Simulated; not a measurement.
# Te6C6Ag, r2SCAN: a self-consistent calculation at fixed positions

Program: an electronic-structure code (development build), plane waves with its own PAW datasets. The cell is a known structure type with other elements put in, at an estimated volume. It was generated, and needn't be a real material.

## Input

Lengths are in Å, energies in eV and positions fractional. Keys for the starting density, mixing and convergence are left out.

```yaml
crystal:
  lattice:
    - [0.0, 4.348307, 0.0]
    - [8.274587, -2.174154, 0.0]
    - [4.164275, 0.0, -7.590466]
  atoms:
    - { symbol: Te, position: [0.88622, 0.77244, 0.64195] }
    - { symbol: Te, position: [0.11378, 0.22756, 0.35805] }
    - { symbol: C, position: [0.71559, 0.43118, 0.6898] }
    - { symbol: C, position: [0.28441, 0.56882, 0.3102] }
    - { symbol: Ag, position: [0.0, 0.0, 0.0] }
    - { symbol: C, position: [0.84841, 0.69682, 0.37681] }
    - { symbol: C, position: [0.15159, 0.30318, 0.62319] }
    - { symbol: Te, position: [0.81636, 0.63272, 0.09872] }
    - { symbol: Te, position: [0.18364, 0.36728, 0.90128] }
    - { symbol: Te, position: [0.53957, 0.07914, 0.74738] }
    - { symbol: Te, position: [0.46043, 0.92086, 0.25262] }
    - { symbol: C, position: [0.68426, 0.36852, 0.4315] }
    - { symbol: C, position: [0.31574, 0.63148, 0.5685] }
kpoints:
  mp_grid: { grid: [4, 3, 3], shift: [0.0, 0.5, 0.0] }
magnetization:
  spin_polarized: false
scf:
  occupations: { method: fermi_dirac }
  lower_state_search: "off"
hamiltonian:
  pseudopotentials: { kind: paw }
  xc: r2scan
basis:
  ecutwfc: 500
```

## Result

- Free energy: -51050.9835 eV per cell, -3926.9987 eV per atom (its zero depends on the PAW datasets)
- Energy extrapolated to zero smearing: -51050.8469 eV per cell
- Valence electrons: 139
- k-points at the start of the run: 19
- Spin: not polarised

Electrons near each atom are the smooth valence density's integral over a sphere (radii in Å: Te 1.40, C 1.06, Ag 1.40). The spheres may overlap, only waves up to 11 Å⁻¹ are summed, and the values aren't ionic charges.

| Atom | Electrons |
|---|---|
| Te 1 | 13.88 |
| Te 2 | 13.88 |
| C 3 | 3.07 |
| C 4 | 3.07 |
| Ag 5 | 18.12 |
| C 6 | 3.08 |
| C 7 | 3.08 |
| Te 8 | 13.93 |
| Te 9 | 13.93 |
| Te 10 | 13.94 |
| Te 11 | 13.94 |
| C 12 | 3.09 |
| C 13 | 3.09 |

Long-wave Fourier components of the smooth valence density, as its integral over the cell times exp(-iG·r), in electrons:

| h k l | d, Å | Re | Im |
|---|---|---|---|
| 0 0 1 | 7.590 | 8.08 | 0.00 |
| 0 1 1 | 7.276 | 16.7 | 0.00 |
| 0 1 0 | 7.255 | 13.7 | 0.00 |
| 0 1 2 | 4.324 | 25.3 | 0.00 |
| 0 1 -1 | 4.310 | -0.90 | 0.00 |
| 1 0 0 | 4.165 | 19.3 | 0.00 |
| 1 -1 0 | 4.165 | 19.3 | 0.00 |
| 0 2 1 | 4.137 | 26.2 | 0.00 |
| 1 0 1 | 3.885 | 7.13 | 0.00 |
| 1 -1 -1 | 3.885 | 7.12 | 0.00 |
| 0 0 2 | 3.795 | -5.41 | 0.00 |
| 0 2 2 | 3.638 | -9.65 | 0.00 |
| 0 2 0 | 3.627 | 2.04 | 0.00 |
| 1 0 -1 | 3.456 | 15.8 | 0.00 |

This state isn't known to be the ground state.
